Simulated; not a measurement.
# Co4As4, PBE: a self-consistent calculation at fixed positions

Program: an electronic-structure code (development build), plane waves with its own PAW datasets. The cell is strained, with displaced atoms. It was generated, and needn't be a real material.

## Input

Lengths are in Å, energies in eV and positions fractional. Keys for the starting density, mixing and convergence are left out.

```yaml
crystal:
  lattice:
    - [5.342135, -0.153594, 0.027831]
    - [-0.170501, 5.876428, 0.020946]
    - [0.018367, 0.012452, 3.589998]
  atoms:
    - { symbol: Co, position: [0.996742, 0.213743, 0.319887] }
    - { symbol: Co, position: [0.010919, 0.792835, 0.807994] }
    - { symbol: Co, position: [0.532581, 0.311958, 0.289408] }
    - { symbol: Co, position: [0.465575, 0.719664, 0.782797] }
    - { symbol: As, position: [0.226986, 0.612072, 0.306221] }
    - { symbol: As, position: [0.83256, 0.402901, 0.77023] }
    - { symbol: As, position: [0.716754, 0.924517, 0.300997] }
    - { symbol: As, position: [0.271085, 0.102784, 0.719729] }
kpoints:
  mp_grid: { grid: [4, 3, 5], shift: [0.0, 0.5, 0.5] }
magnetization:
  spin_polarized: false
scf:
  occupations: { method: cold, width: 0.1915 }
  lower_state_search: "off"
hamiltonian:
  pseudopotentials: { kind: paw }
  xc: pbe
basis:
  ecutwfc: 420
```

## Result

- Free energy: -39929.8653 eV per cell, -4991.2332 eV per atom (its zero depends on the PAW datasets)
- Energy extrapolated to zero smearing: -39929.8549 eV per cell
- Valence electrons: 128
- k-points at the start of the run: 31
- Spin: not polarised

Electrons near each atom are the smooth valence density's integral over a sphere (radii in Å: Co 1.39, As 1.40). The spheres may overlap, only waves up to 11 Å⁻¹ are summed, and the values aren't ionic charges.

| Atom | Electrons |
|---|---|
| Co 1 | 17.46 |
| Co 2 | 17.09 |
| Co 3 | 16.87 |
| Co 4 | 17.03 |
| As 5 | 14.43 |
| As 6 | 14.41 |
| As 7 | 14.32 |
| As 8 | 14.40 |

Long-wave Fourier components of the smooth valence density, as the integral over the cell of the density times exp(-iG·r), in electrons:

| h k l | d, Å | Re | Im |
|---|---|---|---|
| 0 1 0 | 5.869 | 0.22 | -0.21 |
| 1 0 0 | 5.335 | 4.51 | -2.65 |
| 1 -1 0 | 4.066 | -2.63 | 4.07 |
| 1 1 0 | 3.839 | 13.4 | -2.60 |
| 0 0 1 | 3.590 | -9.59 | 1.51 |
| 0 1 1 | 3.073 | -26.2 | 13.2 |
| 0 1 -1 | 3.052 | 22.0 | 10.6 |
| 1 0 1 | 2.993 | 8.00 | 6.18 |
| 1 0 -1 | 2.964 | -6.68 | -2.77 |
| 0 2 0 | 2.934 | -29.0 | 3.05 |
| 1 -1 1 | 2.695 | 23.5 | -9.85 |
| 1 -1 -1 | 2.687 | -25.7 | -5.71 |
| 2 0 0 | 2.668 | 14.3 | 3.16 |
| 1 1 1 | 2.639 | 29.6 | -5.90 |

This state isn't known to be the ground state. Spin polarisation was switched off, and a magnetic state may lie much lower.
